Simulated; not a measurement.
# YNaS2, r2SCAN: a self-consistent calculation at fixed positions

Program: an electronic-structure code (development build), plane waves with its own PAW datasets. The cell is strained, with displaced atoms. It was generated, and needn't be a real material.

## Input

Lengths are in Å, energies in eV and positions fractional. Keys for the starting density, mixing and convergence are left out.

```yaml
crystal:
  lattice:
    - [3.813866, 0.005338, -0.001413]
    - [-1.90231, 3.311901, 0.009063]
    - [-1.907754, 1.118323, 6.448964]
  atoms:
    - { symbol: "Y", position: [0.482609, 0.465, 0.488186] }
    - { symbol: Na, position: [0.0152, 0.983585, 0.982232] }
    - { symbol: S, position: [0.229723, 0.721135, 0.727624] }
    - { symbol: S, position: [0.769486, 0.221563, 0.283671] }
kpoints:
  mp_grid: { grid: [6, 6, 3], shift: [0.0, 0.5, 0.0] }
magnetization:
  spin_polarized: false
scf:
  occupations: { method: fermi_dirac }
  lower_state_search: "off"
hamiltonian:
  pseudopotentials: { kind: paw }
  xc: r2scan
basis:
  ecutwfc: 500
```

## Result

- Free energy: -7168.1376 eV per cell, -1792.0344 eV per atom (its zero depends on the PAW datasets)
- Energy extrapolated to zero smearing: -7168.1376 eV per cell
- Valence electrons: 32
- k-points at the start of the run: 54
- Spin: not polarised

Electrons near each atom are the smooth valence density's integral over a sphere (radii in Å: Y 1.40, Na 1.40, S 1.32). The spheres may overlap, only waves up to 11 Å⁻¹ are summed, and the values aren't ionic charges.

| Atom | Electrons |
|---|---|
| Y 1 | 9.02 |
| Na 2 | 8.33 |
| S 3 | 5.51 |
| S 4 | 5.58 |

Long-wave Fourier components of the smooth valence density, as the integral over the cell of the density times exp(-iG·r), in electrons:

| h k l | d, Å | Re | Im |
|---|---|---|---|
| 0 0 1 | 6.445 | -2.61 | 0.35 |
| 0 1 0 | 3.264 | 1.25 | -0.55 |
| 1 0 0 | 3.263 | 1.96 | -1.28 |
| 1 -1 -1 | 3.256 | 1.27 | -1.10 |
| 0 0 2 | 3.223 | 6.61 | 2.79 |
| 0 1 1 | 3.140 | 6.18 | 2.23 |
| 1 0 -1 | 3.130 | 6.29 | -1.43 |
| 1 -1 0 | 3.122 | 6.40 | -0.92 |
| 1 0 1 | 2.733 | 15.3 | 0.80 |
| 1 -1 -2 | 2.731 | 14.8 | -4.28 |
| 0 1 -1 | 2.727 | 15.4 | 1.58 |
| 0 1 2 | 2.523 | 3.24 | 0.60 |
| 1 0 -2 | 2.512 | 2.53 | -1.71 |
| 1 -1 1 | 2.507 | 3.05 | -0.62 |

This state isn't known to be the ground state.
